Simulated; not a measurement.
# Si4Ir4Nd2, PBE: a self-consistent calculation at fixed positions

Program: an electronic-structure code (development build), plane waves with its own PAW datasets. The cell matches entry 1539467 of the Crystallography Open Database, at 0.981 times its volume per atom.

## Input

Lengths are in Å, energies in eV and positions fractional. Keys for the starting density, mixing and convergence are left out.

```yaml
crystal:
  lattice:
    - [0.0, 0.0, 10.03263722]
    - [-4.05200501, 4.05200501, 0.0]
    - [2.0260025, 2.0260025, -5.01631861]
  atoms:
    - { symbol: Si, position: [0.375, 0.0, 0.0], spin: 0.0 }
    - { symbol: Si, position: [0.875, 0.5, 0.0], spin: 0.0 }
    - { symbol: Si, position: [0.125, 0.5, 0.0], spin: 0.0 }
    - { symbol: Si, position: [0.625, 0.0, 0.0], spin: 0.0 }
    - { symbol: Ir, position: [0.0, 0.75, 0.5], spin: 1.0 }
    - { symbol: Ir, position: [0.5, 0.25, 0.5], spin: 1.0 }
    - { symbol: Ir, position: [0.0, 0.25, 0.5], spin: 1.0 }
    - { symbol: Ir, position: [0.5, 0.75, 0.5], spin: 1.0 }
    - { symbol: Nd, position: [0.0, 0.0, 0.0], spin: 3.0 }
    - { symbol: Nd, position: [0.5, 0.5, 0.0], spin: 3.0 }
kpoints:
  mp_grid: { grid: [4, 3, 6], shift: [0.0, 0.5, 0.5] }
magnetization:
  spin_polarized: true
scf:
  occupations: { method: fermi_dirac }
hamiltonian:
  pseudopotentials: { kind: paw }
  xc: pbe
basis:
  ecutwfc: 420
```

## Result

- Free energy: -64956.6037 eV per cell, -6495.6604 eV per atom (its zero depends on the PAW datasets)
- Energy extrapolated to zero smearing: -64956.4705 eV per cell
- Valence electrons: 112
- k-points at the start of the run: 24
- Spin: collinear
- Total spin moment of the cell: about 6.6 μB

Electrons near each atom are the smooth valence density's integral over a sphere (radii in Å: Si 1.40, Ir 1.40, Nd 1.40). The spheres may overlap, only waves up to 11 Å⁻¹ are summed, and the values aren't ionic charges. The spin moments are the program's own, from other spheres that don't overlap.

| Atom | Electrons | Spin moment, μB |
|---|---|---|
| Si 1 | 4.12 | 0.00 |
| Si 2 | 4.12 | 0.00 |
| Si 3 | 4.12 | 0.00 |
| Si 4 | 4.12 | 0.00 |
| Ir 5 | 16.34 | -0.01 |
| Ir 6 | 16.34 | -0.01 |
| Ir 7 | 16.34 | -0.01 |
| Ir 8 | 16.34 | -0.01 |
| Nd 9 | 11.62 | 3.18 |
| Nd 10 | 11.62 | 3.18 |

Long-wave Fourier components of the smooth valence density, as its integral over the cell times exp(-iG·r), in electrons:

| h k l | d, Å | Re | Im |
|---|---|---|---|
| 2 0 -1 | 5.016 | -34.9 | 0.00 |
| 1 1 0 | 3.757 | 11.7 | 0.00 |
| 1 1 -1 | 3.757 | 11.7 | 0.00 |
| 1 -1 0 | 3.757 | 11.7 | 0.00 |
| 1 -1 -1 | 3.757 | 11.7 | 0.00 |
| 0 2 0 | 2.865 | -22.0 | 0.00 |
| 0 0 1 | 2.865 | -22.0 | 0.00 |
| 3 1 -2 | 2.579 | 12.4 | 0.00 |
| 3 1 -1 | 2.579 | 12.4 | 0.00 |
| 3 -1 -2 | 2.579 | 12.4 | 0.00 |
| 3 -1 -1 | 2.579 | 12.4 | 0.00 |
| 4 0 -2 | 2.508 | 39.8 | 0.00 |
| 2 2 -1 | 2.488 | 41.9 | 0.00 |
| 2 -2 -1 | 2.488 | 41.9 | 0.00 |

This state isn't known to be the ground state. An open f shell has many self-consistent states, and a run often ends in a higher one.
